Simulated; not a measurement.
# Au2Y, HSE06 with spin-orbit coupling: a self-consistent calculation at fixed positions

Program: an electronic-structure code (development build), plane waves with its own PAW datasets. The cell is a known structure type with other elements put in, at an estimated volume. It was generated, and needn't be a real material.

## Input

Lengths are in Å, energies in eV and positions fractional. Keys for the starting density, mixing and convergence are left out.

```yaml
crystal:
  lattice:
    - [0.0, 4.2862, 0.0]
    - [4.2862, 0.0, 0.0]
    - [2.1431, 2.1431, -5.208373]
  atoms:
    - { symbol: Au, position: [0.75, 0.25, 0.5] }
    - { symbol: Au, position: [0.25, 0.75, 0.5] }
    - { symbol: "Y", position: [0.0, 0.0, 0.0] }
kpoints:
  mp_grid: { grid: [3, 3, 2], shift: [0, 0, 0] }
magnetization:
  noncollinear: true
  spin_orbit: true
scf:
  occupations: { method: fermi_dirac }
hamiltonian:
  pseudopotentials: { kind: paw_fr }
  xc: hse06
basis:
  ecutwfc: 420
```

## Result

The hybrid ran on the mesh above. Its free energy and density were then corrected to a 5×5×4 mesh, by adding the change that a PBE run showed between the two meshes.

- Free energy: -30181.6159 eV per cell, -10060.5386 eV per atom (its zero depends on the PAW datasets)
- Valence electrons: 49
- k-points at the start of the run: 8
- Spin: spinor wavefunctions, with every site's spin moment under 0.01 μB

Electrons near each atom are the smooth valence density's integral over a sphere (radii in Å: Au 1.40, Y 1.40). The spheres may overlap, only waves up to 11 Å⁻¹ are summed, and the values aren't ionic charges.

| Atom | Electrons |
|---|---|
| Au 1 | 17.69 |
| Au 2 | 17.69 |
| Y 3 | 8.50 |

Long-wave Fourier components of the smooth valence density, as its integral over the cell times exp(-iG·r), in electrons:

| h k l | d, Å | Re | Im |
|---|---|---|---|
| 0 0 1 | 5.208 | -24.2 | 0.00 |
| 0 1 0 | 3.964 | 6.58 | 0.00 |
| 0 1 1 | 3.964 | 6.57 | 0.00 |
| 1 0 0 | 3.964 | 6.58 | 0.00 |
| 1 0 1 | 3.964 | 6.57 | 0.00 |
| 1 1 1 | 3.031 | -18.4 | 0.00 |
| 1 -1 0 | 3.031 | -18.4 | 0.00 |
| 0 1 2 | 2.698 | 4.52 | 0.00 |
| 0 1 -1 | 2.698 | 4.52 | 0.00 |
| 1 0 2 | 2.698 | 4.52 | 0.00 |
| 1 0 -1 | 2.698 | 4.52 | 0.00 |
| 1 1 0 | 2.620 | 24.8 | 0.00 |
| 1 1 2 | 2.620 | 24.8 | 0.00 |
| 1 -1 1 | 2.620 | 24.8 | 0.00 |

This state isn't known to be the ground state.
